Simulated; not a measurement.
# Sc6Hg8Cl2, PBEsol: a self-consistent calculation at fixed positions

Program: an electronic-structure code (development build), plane waves with its own PAW datasets. The cell is a known structure type with other elements put in, then strained and with its atoms displaced. It was generated, and needn't be a real material.

## Input

Lengths are in Å, energies in eV and positions fractional. Keys for the starting density, mixing and convergence are left out.

```yaml
crystal:
  lattice:
    - [-4.080023, 4.077977, 5.703962]
    - [3.974893, -4.111993, 5.652587]
    - [4.052285, 4.084255, -5.728537]
  atoms:
    - { symbol: Sc, position: [0.251226, 0.252818, 0.002326] }
    - { symbol: Sc, position: [0.75217, 0.745329, 0.999078] }
    - { symbol: Sc, position: [0.656347, 0.834972, 0.496945] }
    - { symbol: Sc, position: [0.835103, 0.3366, 0.17226] }
    - { symbol: Sc, position: [0.344692, 0.163894, 0.499695] }
    - { symbol: Sc, position: [0.159665, 0.655869, 0.818474] }
    - { symbol: Hg, position: [0.342741, 0.553091, 0.497247] }
    - { symbol: Hg, position: [0.553458, 0.053116, 0.211481] }
    - { symbol: Hg, position: [0.059504, 0.844427, 0.501065] }
    - { symbol: Hg, position: [0.847294, 0.343175, 0.789911] }
    - { symbol: Hg, position: [0.15636, 0.658088, 0.211146] }
    - { symbol: Hg, position: [0.944791, 0.156633, 0.497855] }
    - { symbol: Hg, position: [0.446115, 0.940567, 0.784831] }
    - { symbol: Hg, position: [0.658145, 0.441806, 0.497862] }
    - { symbol: Cl, position: [0.002264, 0.001409, 0.0026] }
    - { symbol: Cl, position: [0.499633, 0.498656, 0.994566] }
kpoints:
  mp_grid: { grid: [3, 3, 3], shift: [0.0, 0.0, 0.0] }
magnetization:
  spin_polarized: false
scf:
  occupations: { method: methfessel_paxton, width: 0.1903 }
  lower_state_search: "off"
hamiltonian:
  pseudopotentials: { kind: paw }
  xc: pbesol
basis:
  ecutwfc: 420
```

## Result

- Free energy: -124139.7023 eV per cell, -7758.7314 eV per atom (its zero depends on the PAW datasets)
- Energy extrapolated to zero smearing: -124139.6997 eV per cell
- Valence electrons: 240
- k-points at the start of the run: 14
- Spin: not polarised

Electrons near each atom are the smooth valence density's integral over a sphere (radii in Å: Sc 1.40, Hg 1.40, Cl 1.28). The spheres may overlap, only waves up to 11 Å⁻¹ are summed, and the values aren't ionic charges.

| Atom | Electrons |
|---|---|
| Sc 1 | 9.33 |
| Sc 2 | 9.33 |
| Sc 3 | 9.21 |
| Sc 4 | 9.22 |
| Sc 5 | 9.22 |
| Sc 6 | 9.22 |
| Hg 7 | 18.82 |
| Hg 8 | 18.82 |
| Hg 9 | 18.82 |
| Hg 10 | 18.82 |
| Hg 11 | 18.83 |
| Hg 12 | 18.80 |
| Hg 13 | 18.83 |
| Hg 14 | 18.82 |
| Cl 15 | 6.17 |
| Cl 16 | 6.17 |

Long-wave Fourier components of the smooth valence density, as its integral over the cell times exp(-iG·r), in electrons:

| h k l | d, Å | Re | Im |
|---|---|---|---|
| 0 1 -1 | 6.647 | -0.37 | 0.56 |
| 1 0 -1 | 6.613 | 1.03 | 0.32 |
| 1 0 0 | 6.608 | -0.28 | -0.58 |
| 0 1 0 | 6.497 | -0.73 | -0.18 |
| 1 -1 0 | 5.743 | -34.5 | 0.39 |
| 0 0 1 | 5.703 | -33.6 | -0.53 |
| 1 1 -1 | 5.677 | -81.9 | 0.55 |
| 1 -1 1 | 4.081 | -17.8 | -0.27 |
| 1 1 -2 | 4.059 | 23.1 | -0.92 |
| 2 0 -1 | 4.056 | 22.1 | -0.35 |
| 0 2 -1 | 4.019 | 22.8 | -0.58 |
| 1 -1 -1 | 4.013 | -16.1 | 0.60 |
| 1 1 0 | 3.989 | 22.2 | -0.49 |
| 2 -1 0 | 3.476 | 5.55 | -0.49 |

This state isn't known to be the ground state.
